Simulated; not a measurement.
# ZnSbLi2, a composed functional: a self-consistent calculation at fixed positions

Program: an electronic-structure code (development build), plane waves with its own PAW datasets. The cell is a known structure type with other elements put in, at an estimated volume. It was generated, and needn't be a real material.

## Input

Lengths are in Å, energies in eV and positions fractional. Keys for the starting density, mixing and convergence are left out.

```yaml
crystal:
  lattice:
    - [0.0, 3.218152, 3.218152]
    - [3.218152, 0.0, 3.218152]
    - [3.218152, 3.218152, 0.0]
  atoms:
    - { symbol: Zn, position: [0.75, 0.75, 0.75] }
    - { symbol: Sb, position: [0.5, 0.5, 0.5] }
    - { symbol: Li, position: [0.0, 0.0, 0.0] }
    - { symbol: Li, position: [0.25, 0.25, 0.25] }
kpoints:
  mp_grid: { grid: [5, 5, 5], shift: [0.0, 0.0, 0.0] }
magnetization:
  spin_polarized: false
scf:
  occupations: { method: cold, width: 0.1182 }
  lower_state_search: "off"
hamiltonian:
  pseudopotentials: { kind: paw }
  xc:
    exchange: { pbe: { weight: 1.0, kappa: 0.544, mu: 0.1296 } }
    correlation: pbesol
basis:
  ecutwfc: 420
```

## Result

- Free energy: -10099.5008 eV per cell, -2524.8752 eV per atom (its zero depends on the PAW datasets)
- Energy extrapolated to zero smearing: -10099.4995 eV per cell
- Valence electrons: 33
- k-points at the start of the run: 10
- Spin: not polarised

Electrons near each atom are the smooth valence density's integral over a sphere (radii in Å: Zn 1.40, Sb 1.40, Li 1.40). The spheres may overlap, only waves up to 11 Å⁻¹ are summed, and the values aren't ionic charges.

| Atom | Electrons |
|---|---|
| Zn 1 | 11.25 |
| Sb 2 | 13.22 |
| Li 3 | 2.69 |
| Li 4 | 2.84 |

Long-wave Fourier components of the smooth valence density, as the integral over the cell of the density times exp(-iG·r), in electrons:

| h k l | d, Å | Re | Im |
|---|---|---|---|
| 0 0 1 | 3.716 | -8.35 | 7.29 |
| 0 1 0 | 3.716 | -8.35 | 7.29 |
| 1 0 0 | 3.716 | -8.35 | 7.29 |
| 1 1 1 | 3.716 | -8.35 | -7.29 |
| 0 1 1 | 3.218 | 0.64 | 0.00 |
| 1 0 1 | 3.218 | 0.64 | 0.00 |
| 1 1 0 | 3.218 | 0.64 | 0.00 |
| 0 1 -1 | 2.276 | 16.9 | 0.00 |
| 1 0 -1 | 2.276 | 16.9 | 0.00 |
| 1 1 2 | 2.276 | 16.9 | 0.00 |
| 1 2 1 | 2.276 | 16.9 | 0.00 |
| 1 -1 0 | 2.276 | 16.9 | 0.00 |
| 2 1 1 | 2.276 | 16.9 | 0.00 |
| 1 1 -1 | 1.941 | -4.13 | 4.72 |

This state isn't known to be the ground state.
